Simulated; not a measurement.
# In2Si2O6, r2SCAN: a self-consistent calculation at fixed positions

Program: an electronic-structure code (development build), plane waves with its own PAW datasets. The cell is a crystal's, with a point defect. It was generated, and needn't be a real material.

## Input

Lengths are in Å, energies in eV and positions fractional. Keys for the starting density, mixing and convergence are left out.

```yaml
crystal:
  lattice:
    - [3.202313, 4.409139, -0.063035]
    - [3.164646, -4.380132, 0.055532]
    - [1.018027, 0.067831, -4.411897]
  atoms:
    - { symbol: In, position: [0.299322, 0.693351, 0.006883] }
    - { symbol: In, position: [0.682797, 0.29074, 0.992088] }
    - { symbol: Si, position: [0.234924, 0.223847, 0.593389] }
    - { symbol: Si, position: [0.780943, 0.782855, 0.414413] }
    - { symbol: O, position: [0.010632, 0.995196, 0.52271] }
    - { symbol: O, position: [0.385694, 0.4025, 0.276538] }
    - { symbol: O, position: [0.615836, 0.617944, 0.735364] }
    - { symbol: O, position: [0.402126, 0.076255, 0.75914] }
    - { symbol: O, position: [0.905502, 0.605817, 0.224192] }
    - { symbol: O, position: [0.616101, 0.900896, 0.208781] }
kpoints:
  mp_grid: { grid: [4, 4, 4], shift: [0.0, 0.5, 0.5] }
magnetization:
  spin_polarized: false
scf:
  occupations: { method: fermi_dirac }
  lower_state_search: "off"
hamiltonian:
  pseudopotentials: { kind: paw }
  xc: r2scan
basis:
  ecutwfc: 500
```

## Result

- Free energy: -15918.4441 eV per cell, -1591.8444 eV per atom (its zero depends on the PAW datasets)
- Energy extrapolated to zero smearing: -15918.4441 eV per cell
- Valence electrons: 70
- k-points at the start of the run: 32
- Spin: not polarised

Electrons near each atom are the smooth valence density's integral over a sphere (radii in Å: In 1.40, Si 1.40, O 0.95). The spheres may overlap, only waves up to 11 Å⁻¹ are summed, and the values aren't ionic charges.

| Atom | Electrons |
|---|---|
| In 1 | 11.63 |
| In 2 | 11.53 |
| Si 3 | 6.86 |
| Si 4 | 7.86 |
| O 5 | 6.10 |
| O 6 | 5.96 |
| O 7 | 5.95 |
| O 8 | 5.93 |
| O 9 | 5.92 |
| O 10 | 5.93 |

Long-wave Fourier components of the smooth valence density, as its integral over the cell times exp(-iG·r), in electrons:

| h k l | d, Å | Re | Im |
|---|---|---|---|
| 1 0 0 | 5.073 | -13.3 | 2.79 |
| 0 1 0 | 5.061 | -3.49 | 4.37 |
| 0 0 1 | 4.409 | 11.8 | -3.97 |
| 1 -1 0 | 4.393 | -0.34 | -4.51 |
| 1 0 1 | 3.718 | -7.85 | -2.52 |
| 0 1 1 | 3.642 | -4.64 | 6.21 |
| 1 -1 1 | 3.156 | -15.4 | 1.59 |
| 1 1 0 | 3.101 | 5.54 | 1.62 |
| 0 1 -1 | 3.078 | -11.5 | -4.19 |
| 1 -1 -1 | 3.070 | -24.9 | -0.38 |
| 1 0 -1 | 3.039 | -12.2 | 4.79 |
| 1 1 1 | 2.859 | 19.1 | 5.63 |
| 2 -1 0 | 2.651 | 8.43 | -3.75 |
| 1 -2 0 | 2.646 | 8.97 | 1.61 |

This state isn't known to be the ground state.
